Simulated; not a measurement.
# Zn2La2Sb4, PBE: a self-consistent calculation at fixed positions

Program: an electronic-structure code (development build), plane waves with its own PAW datasets. The cell is a known structure type with other elements put in, then strained and with its atoms displaced. It was generated, and needn't be a real material.

## Input

Lengths are in Å, energies in eV and positions fractional. Keys for the starting density, mixing and convergence are left out.

```yaml
crystal:
  lattice:
    - [4.370242, 0.130636, -0.03646]
    - [0.130636, 4.316954, 0.111994]
    - [-0.090225, 0.277147, 10.80184]
  atoms:
    - { symbol: Zn, position: [0.761338, 0.249435, 0.003066] }
    - { symbol: Zn, position: [0.280077, 0.749406, 0.997311] }
    - { symbol: La, position: [0.246589, 0.261611, 0.780403] }
    - { symbol: La, position: [0.773935, 0.760454, 0.231808] }
    - { symbol: Sb, position: [0.227669, 0.313202, 0.314999] }
    - { symbol: Sb, position: [0.770437, 0.725563, 0.671599] }
    - { symbol: Sb, position: [0.754964, 0.271984, 0.49471] }
    - { symbol: Sb, position: [0.255349, 0.763063, 0.495848] }
kpoints:
  mp_grid: { grid: [4, 4, 2], shift: [0.0, 0.0, 0.0] }
magnetization:
  spin_polarized: false
scf:
  occupations: { method: fermi_dirac }
  lower_state_search: "off"
hamiltonian:
  pseudopotentials: { kind: paw }
  xc: pbe
basis:
  ecutwfc: 420
```

## Result

- Free energy: -45075.1633 eV per cell, -5634.3954 eV per atom (its zero depends on the PAW datasets)
- Energy extrapolated to zero smearing: -45075.0759 eV per cell
- Valence electrons: 106
- k-points at the start of the run: 20
- Spin: not polarised

Electrons near each atom are the smooth valence density's integral over a sphere (radii in Å: Zn 1.40, La 1.40, Sb 1.40). The spheres may overlap, only waves up to 11 Å⁻¹ are summed, and the values aren't ionic charges.

| Atom | Electrons |
|---|---|
| Zn 1 | 11.03 |
| Zn 2 | 11.04 |
| La 3 | 8.26 |
| La 4 | 8.33 |
| Sb 5 | 13.38 |
| Sb 6 | 13.32 |
| Sb 7 | 13.27 |
| Sb 8 | 13.27 |

Long-wave Fourier components of the smooth valence density, as the integral over the cell of the density times exp(-iG·r), in electrons:

| h k l | d, Å | Re | Im |
|---|---|---|---|
| 0 0 1 | 10.790 | -14.7 | -1.52 |
| 0 0 2 | 5.395 | 15.6 | 1.28 |
| 1 0 0 | 4.364 | 3.01 | 0.13 |
| 0 1 0 | 4.307 | -6.83 | 0.86 |
| 0 1 1 | 4.074 | -4.35 | -0.02 |
| 1 0 -1 | 4.072 | 5.05 | -0.16 |
| 1 0 1 | 4.019 | -9.59 | -2.14 |
| 0 1 -1 | 3.930 | 10.5 | -3.21 |
| 0 0 3 | 3.596 | 13.4 | 1.20 |
| 0 1 2 | 3.455 | 20.1 | -1.13 |
| 1 0 -2 | 3.425 | -22.1 | 1.46 |
| 1 0 2 | 3.362 | 14.7 | 0.96 |
| 0 1 -2 | 3.283 | -13.4 | 2.35 |
| 1 1 0 | 3.163 | 8.62 | -1.53 |

This state isn't known to be the ground state.
